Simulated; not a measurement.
# Li3LaBi2, PBE: a self-consistent calculation at fixed positions

Program: an electronic-structure code (development build), plane waves with its own PAW datasets. The cell is a slab in vacuum. It was generated, and needn't be a real material.

## Input

Lengths are in Å, energies in eV and positions fractional. Keys for the starting density, mixing and convergence are left out.

```yaml
crystal:
  lattice:
    - [4.87339, 0.0, 0.0]
    - [-2.358763, 4.061622, 0.0]
    - [0.0, 0.0, 16.022894]
  atoms:
    - { symbol: Li, position: [0.375981, 0.672811, 0.264854] }
    - { symbol: Li, position: [0.722226, 0.370152, 0.117049] }
    - { symbol: Li, position: [0.007466, 0.026159, 0.181132] }
    - { symbol: La, position: [0.037113, 0.018563, 0.414529] }
    - { symbol: Bi, position: [0.301947, 0.635326, 0.061014] }
    - { symbol: Bi, position: [0.636986, 0.342679, 0.305994] }
kpoints:
  mp_grid: { grid: [4, 5, 1], shift: [0.0, 0.0, 0.0] }
magnetization:
  spin_polarized: false
scf:
  occupations: { method: fermi_dirac }
  lower_state_search: "off"
hamiltonian:
  pseudopotentials: { kind: paw }
  xc: pbe
basis:
  ecutwfc: 420
```

## Result

- Free energy: -31658.1227 eV per cell, -5276.3538 eV per atom (its zero depends on the PAW datasets)
- Energy extrapolated to zero smearing: -31658.0305 eV per cell
- Valence electrons: 50
- k-points at the start of the run: 11
- Spin: not polarised

Electrons near each atom are the smooth valence density's integral over a sphere (radii in Å: Li 1.40, La 1.40, Bi 1.40). The spheres may overlap, only waves up to 11 Å⁻¹ are summed, and the values aren't ionic charges.

| Atom | Electrons |
|---|---|
| Li 1 | 2.75 |
| Li 2 | 2.67 |
| Li 3 | 2.47 |
| La 4 | 8.17 |
| Bi 5 | 12.79 |
| Bi 6 | 13.02 |

Long-wave Fourier components of the smooth valence density, as its integral over the cell times exp(-iG·r), in electrons:

| h k l | d, Å | Re | Im |
|---|---|---|---|
| 0 0 1 | 16.023 | 2.72 | -32.1 |
| 0 0 2 | 8.011 | -0.38 | 3.38 |
| 0 0 3 | 5.341 | 12.7 | -11.7 |
| 1 0 0 | 4.214 | -4.18 | -2.86 |
| 1 -1 0 | 4.144 | -1.95 | -1.12 |
| 1 0 1 | 4.076 | -2.05 | -4.48 |
| 1 0 -1 | 4.076 | -7.61 | -13.4 |
| 0 1 0 | 4.062 | -7.07 | -1.56 |
| 1 -1 1 | 4.012 | -13.8 | 12.0 |
| 1 -1 -1 | 4.012 | -3.52 | 9.73 |
| 0 0 4 | 4.006 | -1.97 | -14.4 |
| 0 1 1 | 3.937 | -14.0 | 14.0 |
| 0 1 -1 | 3.937 | -4.24 | 4.16 |
| 1 0 2 | 3.730 | -2.70 | -9.84 |

This state isn't known to be the ground state.
